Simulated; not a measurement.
# Ir2Li2Ga4, PBE: a self-consistent calculation at fixed positions

Program: an electronic-structure code (development build), plane waves with its own PAW datasets. The cell is a slab in vacuum. It was generated, and needn't be a real material.

## Input

Lengths are in Å, energies in eV and positions fractional. Keys for the starting density, mixing and convergence are left out.

```yaml
crystal:
  lattice:
    - [4.376584, 0.0, 0.0]
    - [2.156637, -3.698669, 0.0]
    - [0.0, 0.0, 14.709302]
  atoms:
    - { symbol: Ir, position: [0.034425, 0.043818, 0.02661] }
    - { symbol: Ir, position: [0.397371, 0.37746, 0.284632] }
    - { symbol: Li, position: [0.679077, 0.73033, 0.150829] }
    - { symbol: Li, position: [0.054014, 0.094559, 0.385605] }
    - { symbol: Ga, position: [0.464692, 0.327814, 0.076424] }
    - { symbol: Ga, position: [0.722472, 0.750276, 0.327354] }
    - { symbol: Ga, position: [0.088355, 0.033072, 0.196032] }
    - { symbol: Ga, position: [0.405793, 0.424785, 0.464739] }
kpoints:
  mp_grid: { grid: [5, 5, 1], shift: [0.5, 0.0, 0.0] }
magnetization:
  spin_polarized: false
scf:
  occupations: { method: fermi_dirac }
  lower_state_search: "off"
hamiltonian:
  pseudopotentials: { kind: paw }
  xc: pbe
basis:
  ecutwfc: 420
```

## Result

- Free energy: -39411.3762 eV per cell, -4926.4220 eV per atom (its zero depends on the PAW datasets)
- Energy extrapolated to zero smearing: -39411.2973 eV per cell
- Valence electrons: 92
- k-points at the start of the run: 13
- Spin: not polarised

Electrons near each atom are the smooth valence density's integral over a sphere (radii in Å: Ir 1.40, Li 1.40, Ga 1.40). The spheres may overlap, only waves up to 11 Å⁻¹ are summed, and the values aren't ionic charges.

| Atom | Electrons |
|---|---|
| Ir 1 | 15.86 |
| Ir 2 | 15.96 |
| Li 3 | 3.03 |
| Li 4 | 2.91 |
| Ga 5 | 12.20 |
| Ga 6 | 12.24 |
| Ga 7 | 12.11 |
| Ga 8 | 11.74 |

Long-wave Fourier components of the smooth valence density, as the integral over the cell of the density times exp(-iG·r), in electrons:

| h k l | d, Å | Re | Im |
|---|---|---|---|
| 0 0 1 | 14.709 | 9.46 | -55.2 |
| 0 0 2 | 7.355 | 1.65 | -0.82 |
| 0 0 3 | 4.903 | 13.9 | -9.12 |
| 1 0 0 | 3.781 | -8.23 | -11.8 |
| 1 1 0 | 3.753 | 16.7 | 13.3 |
| 0 1 0 | 3.699 | 0.49 | -16.0 |
| 0 0 4 | 3.677 | 14.4 | -16.1 |
| 1 0 1 | 3.662 | 9.67 | 4.33 |
| 1 0 -1 | 3.662 | 19.3 | -8.67 |
| 1 1 1 | 3.636 | 19.1 | -12.1 |
| 1 1 -1 | 3.636 | 5.70 | -5.48 |
| 0 1 1 | 3.587 | 13.3 | -7.76 |
| 0 1 -1 | 3.587 | 24.8 | -8.20 |
| 1 0 2 | 3.362 | -5.39 | -11.2 |

This state isn't known to be the ground state.
